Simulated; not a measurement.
# P2Se4Sn2, PBE: a self-consistent calculation at fixed positions

Program: an electronic-structure code (development build), plane waves with its own PAW datasets. The cell is a known structure type with other elements put in, at an estimated volume. It was generated, and needn't be a real material.

## Input

Lengths are in Å, energies in eV and positions fractional. Keys for the starting density, mixing and convergence are left out.

```yaml
crystal:
  lattice:
    - [1.698317, 2.941569, 0.0]
    - [-1.698317, 2.941569, 0.0]
    - [0.0, 0.0, 17.920384]
  atoms:
    - { symbol: P, position: [0.3333, 0.3334, 0.25] }
    - { symbol: P, position: [0.6666, 0.6667, 0.75] }
    - { symbol: Se, position: [0.0, 0.0, 0.16] }
    - { symbol: Se, position: [0.0, 0.0, 0.66] }
    - { symbol: Se, position: [0.0, 0.0, 0.34] }
    - { symbol: Se, position: [0.0, 0.0, 0.84] }
    - { symbol: Sn, position: [0.0, 0.0, 0.0] }
    - { symbol: Sn, position: [0.0, 0.0, 0.5] }
kpoints:
  mp_grid: { grid: [6, 6, 1], shift: [0.0, 0.0, 0.0] }
magnetization:
  spin_polarized: false
scf:
  occupations: { method: fermi_dirac, width: 0.0174 }
  lower_state_search: "off"
hamiltonian:
  pseudopotentials: { kind: paw }
  xc: pbe
basis:
  ecutwfc: 420
```

## Result

- Free energy: -35434.2608 eV per cell, -4429.2826 eV per atom (its zero depends on the PAW datasets)
- Energy extrapolated to zero smearing: -35434.2588 eV per cell
- Valence electrons: 102
- k-points at the start of the run: 13
- Spin: not polarised

Electrons near each atom are the smooth valence density's integral over a sphere (radii in Å: P 1.39, Se 1.40, Sn 1.40). The spheres may overlap, only waves up to 11 Å⁻¹ are summed, and the values aren't ionic charges.

| Atom | Electrons |
|---|---|
| P 1 | 4.50 |
| P 2 | 4.50 |
| Se 3 | 15.02 |
| Se 4 | 15.02 |
| Se 5 | 15.02 |
| Se 6 | 15.02 |
| Sn 7 | 12.07 |
| Sn 8 | 12.07 |

Long-wave Fourier components of the smooth valence density, as its integral over the cell times exp(-iG·r), in electrons:

| h k l | d, Å | Re | Im |
|---|---|---|---|
| 0 0 2 | 8.960 | -8.76 | 0.00 |
| 0 0 4 | 4.480 | -6.45 | 0.00 |
| 0 0 6 | 2.987 | 55.0 | 0.00 |
| 0 1 0 | 2.942 | 57.1 | 0.00 |
| 1 0 0 | 2.942 | 57.1 | 0.00 |
| 1 1 0 | 2.942 | 57.1 | 0.00 |
| 0 1 1 | 2.903 | -2.75 | 0.00 |
| 0 1 -1 | 2.903 | 2.75 | 0.00 |
| 1 0 1 | 2.903 | -2.75 | 0.00 |
| 1 0 -1 | 2.903 | 2.75 | 0.00 |
| 1 1 1 | 2.903 | 2.75 | 0.00 |
| 1 1 -1 | 2.903 | -2.75 | 0.00 |
| 0 1 2 | 2.795 | -1.05 | 0.00 |
| 0 1 -2 | 2.795 | -1.05 | 0.00 |

This state isn't known to be the ground state.
